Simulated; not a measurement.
# Sc, a composed functional: a self-consistent calculation at fixed positions

Program: an electronic-structure code (development build), plane waves with its own PAW datasets. The cell is a known structure type with other elements put in, at an estimated volume. It was generated, and needn't be a real material.

## Input

Lengths are in Å, energies in eV and positions fractional. Keys for the starting density, mixing and convergence are left out.

```yaml
crystal:
  lattice:
    - [-1.695056, 1.695056, 1.695056]
    - [1.695056, -1.695056, 1.695056]
    - [1.695056, 1.695056, -1.695056]
  atoms:
    - { symbol: Sc, position: [0.0, 0.0, 0.0] }
kpoints:
  mp_grid: { grid: [5, 5, 5], shift: [0, 0, 0] }
magnetization:
  spin_polarized: false
scf:
  occupations: { method: fermi_dirac, width: 0.0134 }
hamiltonian:
  pseudopotentials: { kind: paw }
  xc:
    exchange: hjs_pbesol
    correlation: pbesol
    exx: { coeff: 0.312, omega: 0.254 }
basis:
  ecutwfc: 420
```

## Result

The hybrid ran on the mesh above. Its free energy and density were then corrected to a 7×7×7 mesh, by adding the change that a PBEsol run showed between the two meshes.

- Free energy: -2120.0647 eV per cell, -2120.0647 eV per atom (its zero depends on the PAW datasets)
- Valence electrons: 11
- k-points at the start of the run: 10
- Spin: not polarised

Electrons near each atom are the smooth valence density's integral over a sphere (radii in Å: Sc 1.40). The spheres may overlap, only waves up to 11 Å⁻¹ are summed, and the values aren't ionic charges.

| Atom | Electrons |
|---|---|
| Sc 1 | 9.71 |

Long-wave Fourier components of the smooth valence density, as its integral over the cell times exp(-iG·r), in electrons:

| h k l | d, Å | Re | Im |
|---|---|---|---|
| 0 0 1 | 2.397 | 5.01 | 0.00 |
| 0 1 0 | 2.397 | 5.01 | 0.00 |
| 0 1 -1 | 2.397 | 5.01 | 0.00 |
| 1 0 0 | 2.397 | 5.01 | 0.00 |
| 1 0 -1 | 2.397 | 5.01 | 0.00 |
| 1 -1 0 | 2.397 | 5.01 | 0.00 |
| 1 1 -1 | 1.695 | 3.23 | 0.00 |
| 1 -1 1 | 1.695 | 3.23 | 0.00 |
| 1 -1 -1 | 1.695 | 3.23 | 0.00 |
| 0 1 -2 | 1.384 | 1.91 | 0.00 |
| 0 2 -1 | 1.384 | 1.91 | 0.00 |
| 1 0 1 | 1.384 | 1.91 | 0.00 |
| 1 1 0 | 1.384 | 1.91 | 0.00 |
| 1 1 -2 | 1.384 | 1.91 | 0.00 |

This state isn't known to be the ground state.
